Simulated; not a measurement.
# I2K2H2, r2SCAN: a self-consistent calculation at fixed positions

Program: an electronic-structure code (development build), plane waves with its own PAW datasets. The cell is a known structure type with other elements put in, then strained and with its atoms displaced. It was generated, and needn't be a real material.

## Input

Lengths are in Å, energies in eV and positions fractional. Keys for the starting density, mixing and convergence are left out.

```yaml
crystal:
  lattice:
    - [4.684404, -0.0354, -0.055069]
    - [-0.0354, 4.726037, 0.060069]
    - [-0.09052, 0.098739, 7.612925]
  atoms:
    - { symbol: I, position: [0.250537, 0.258249, 0.657686] }
    - { symbol: I, position: [0.774246, 0.731516, 0.323252] }
    - { symbol: K, position: [0.240414, 0.253173, 0.173245] }
    - { symbol: K, position: [0.752856, 0.723818, 0.834722] }
    - { symbol: H, position: [0.733043, 0.24693, 0.990118] }
    - { symbol: H, position: [0.252739, 0.741007, 0.998879] }
kpoints:
  mp_grid: { grid: [4, 4, 3], shift: [0.5, 0.5, 0.5] }
magnetization:
  spin_polarized: false
scf:
  occupations: { method: gaussian, width: 0.1886 }
  lower_state_search: "off"
hamiltonian:
  pseudopotentials: { kind: paw }
  xc: r2scan
basis:
  ecutwfc: 500
```

## Result

- Free energy: -18173.9812 eV per cell, -3028.9969 eV per atom (its zero depends on the PAW datasets)
- Energy extrapolated to zero smearing: -18173.9163 eV per cell
- Valence electrons: 54
- k-points at the start of the run: 24
- Spin: not polarised

Electrons near each atom are the smooth valence density's integral over a sphere (radii in Å: I 1.40, K 1.40, H 0.66). The spheres may overlap, only waves up to 11 Å⁻¹ are summed, and the values aren't ionic charges.

| Atom | Electrons |
|---|---|
| I 1 | 15.02 |
| I 2 | 15.02 |
| K 3 | 7.84 |
| K 4 | 7.84 |
| H 5 | 0.53 |
| H 6 | 0.53 |

Long-wave Fourier components of the smooth valence density, as its integral over the cell times exp(-iG·r), in electrons:

| h k l | d, Å | Re | Im |
|---|---|---|---|
| 0 0 1 | 7.609 | -5.71 | -1.04 |
| 0 1 0 | 4.724 | -3.54 | -0.16 |
| 1 0 0 | 4.683 | 2.41 | -0.15 |
| 0 1 1 | 4.060 | 11.2 | 1.55 |
| 1 0 -1 | 4.030 | -11.2 | 3.61 |
| 0 1 -1 | 3.969 | -10.3 | 1.56 |
| 1 0 1 | 3.947 | 9.75 | -0.34 |
| 0 0 2 | 3.805 | -16.9 | -1.03 |
| 1 -1 0 | 3.350 | 31.0 | -2.96 |
| 1 1 0 | 3.302 | -31.1 | 0.11 |
| 1 -1 -1 | 3.107 | -4.82 | 1.18 |
| 1 1 1 | 3.030 | 6.83 | 0.00 |
| 1 -1 1 | 3.028 | -8.07 | 0.12 |
| 1 1 -1 | 3.028 | 6.21 | -1.65 |

This state isn't known to be the ground state.
